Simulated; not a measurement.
# MnCl2, PBE with spin-orbit coupling: a self-consistent calculation at fixed positions

Program: an electronic-structure code (development build), plane waves with its own PAW datasets. The cell is a known structure type with other elements put in, at an estimated volume. It was generated, and needn't be a real material.

## Input

Lengths are in Å, energies in eV and positions fractional. Keys for the starting density, mixing and convergence are left out.

```yaml
crystal:
  lattice:
    - [1.8124331, 3.13922483, 0.0]
    - [-1.8124331, 3.13922483, 0.0]
    - [0.0, 0.0, 5.79877426]
  atoms:
    - { symbol: Mn, position: [0.0, 0.0, 0.0], spin: 4.5, spin_axis: [0.0, 0.0, 1.0] }
    - { symbol: Cl, position: [0.33333, 0.33334, 0.2393] }
    - { symbol: Cl, position: [0.66667, 0.66666, 0.7607] }
kpoints:
  mp_grid: { grid: [6, 6, 3], shift: [0.0, 0.0, 0.0] }
magnetization:
  noncollinear: true
  spin_orbit: true
scf:
  occupations: { method: methfessel_paxton, width: 0.0143 }
hamiltonian:
  pseudopotentials: { kind: paw_fr }
  xc: pbe
basis:
  ecutwfc: 420
```

## Result

- Free energy: -6061.1771 eV per cell, -2020.3924 eV per atom (its zero depends on the PAW datasets)
- Energy extrapolated to zero smearing: -6061.1771 eV per cell
- Valence electrons: 29
- k-points at the start of the run: 17
- Spin: spinor wavefunctions
- Total spin moment of the cell: about (0.0, 0.0, 5.0) μB

Electrons near each atom are the smooth valence density's integral over a sphere (radii in Å: Mn 1.40, Cl 1.28). The spheres may overlap, only waves up to 11 Å⁻¹ are summed, and the values aren't ionic charges. The spin moments are the program's own, under a smooth weight round each atom that overlaps its neighbours', so an atom can show some of a neighbour's spin and they needn't add up to the total.

| Atom | Electrons | Spin moment (x, y, z), μB |
|---|---|---|
| Mn 1 | 13.97 | 0.00, 0.00, 4.17 |
| Cl 2 | 6.27 | 0.00, 0.00, 0.18 |
| Cl 3 | 6.27 | 0.00, 0.00, 0.18 |

Long-wave Fourier components of the smooth valence density, as the integral over the cell of the density times exp(-iG·r), in electrons:

| h k l | d, Å | Re | Im |
|---|---|---|---|
| 0 0 1 | 5.799 | 14.0 | 0.00 |
| 1 0 0 | 3.139 | 6.82 | 0.00 |
| 0 1 0 | 3.139 | 6.82 | 0.00 |
| 1 1 0 | 3.139 | 6.82 | 0.00 |
| 0 0 2 | 2.899 | 3.56 | 0.00 |
| 1 0 1 | 2.761 | 4.23 | 0.00 |
| 1 0 -1 | 2.761 | 14.9 | 0.00 |
| 0 1 1 | 2.761 | 4.23 | 0.00 |
| 0 1 -1 | 2.761 | 14.9 | 0.00 |
| 1 1 1 | 2.761 | 14.9 | 0.00 |
| 1 1 -1 | 2.761 | 4.23 | 0.00 |
| 1 0 2 | 2.130 | 9.26 | 0.00 |
| 1 0 -2 | 2.130 | 10.3 | 0.00 |
| 0 1 2 | 2.130 | 9.26 | 0.00 |

This state isn't known to be the ground state.
